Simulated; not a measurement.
# Hf3Pd3Bi3, r2SCAN: a self-consistent calculation at fixed positions

Program: an electronic-structure code (development build), plane waves with its own PAW datasets. The cell is a known structure type with other elements put in, at an estimated volume. It was generated, and needn't be a real material.

## Input

Lengths are in Å, energies in eV and positions fractional. Keys for the starting density, mixing and convergence are left out.

```yaml
crystal:
  lattice:
    - [7.516861, 0.0, 0.0]
    - [-3.758431, 6.509793, 0.0]
    - [0.0, 0.0, 3.708717]
  atoms:
    - { symbol: Hf, position: [0.585, 0.0, 0.5] }
    - { symbol: Hf, position: [0.415, 0.415, 0.5] }
    - { symbol: Hf, position: [0.0, 0.585, 0.5] }
    - { symbol: Pd, position: [0.0, 0.0, 0.5] }
    - { symbol: Bi, position: [0.245, 0.0, 0.0] }
    - { symbol: Bi, position: [0.755, 0.755, 0.0] }
    - { symbol: Bi, position: [0.0, 0.245, 0.0] }
    - { symbol: Pd, position: [0.3333, 0.6667, 0.0] }
    - { symbol: Pd, position: [0.6667, 0.3333, 0.0] }
kpoints:
  mp_grid: { grid: [3, 3, 5], shift: [0.0, 0.0, 0.5] }
magnetization:
  spin_polarized: false
scf:
  occupations: { method: fermi_dirac }
  lower_state_search: "off"
hamiltonian:
  pseudopotentials: { kind: paw }
  xc: r2scan
basis:
  ecutwfc: 500
```

## Result

- Free energy: -105389.9461 eV per cell, -11709.9940 eV per atom (its zero depends on the PAW datasets)
- Energy extrapolated to zero smearing: -105389.8239 eV per cell
- Valence electrons: 177
- k-points at the start of the run: 12
- Spin: not polarised

Electrons near each atom are the smooth valence density's integral over a sphere (radii in Å: Hf 1.40, Pd 1.40, Bi 1.40). The spheres may overlap, only waves up to 11 Å⁻¹ are summed, and the values aren't ionic charges.

| Atom | Electrons |
|---|---|
| Hf 1 | 23.78 |
| Hf 2 | 23.78 |
| Hf 3 | 23.78 |
| Pd 4 | 17.91 |
| Bi 5 | 13.14 |
| Bi 6 | 13.14 |
| Bi 7 | 13.14 |
| Pd 8 | 17.46 |
| Pd 9 | 17.46 |

Long-wave Fourier components of the smooth valence density, as its integral over the cell times exp(-iG·r), in electrons:

| h k l | d, Å | Re | Im |
|---|---|---|---|
| 1 -1 0 | 6.510 | -3.39 | 0.00 |
| 0 1 0 | 6.510 | -3.37 | 0.00 |
| 1 0 0 | 6.510 | -3.37 | 0.00 |
| 1 -2 0 | 3.758 | 7.28 | 18.4 |
| 2 -1 0 | 3.758 | 7.28 | -18.4 |
| 1 1 0 | 3.758 | 7.28 | 18.4 |
| 0 0 1 | 3.709 | -16.3 | 0.00 |
| 2 -2 0 | 3.255 | 27.2 | 0.00 |
| 0 2 0 | 3.255 | 27.2 | 0.00 |
| 2 0 0 | 3.255 | 27.2 | 0.00 |
| 1 -1 1 | 3.222 | -2.52 | 0.00 |
| 1 -1 -1 | 3.222 | -2.52 | 0.00 |
| 0 1 1 | 3.222 | -2.51 | 0.00 |
| 0 1 -1 | 3.222 | -2.51 | 0.00 |

This state isn't known to be the ground state.
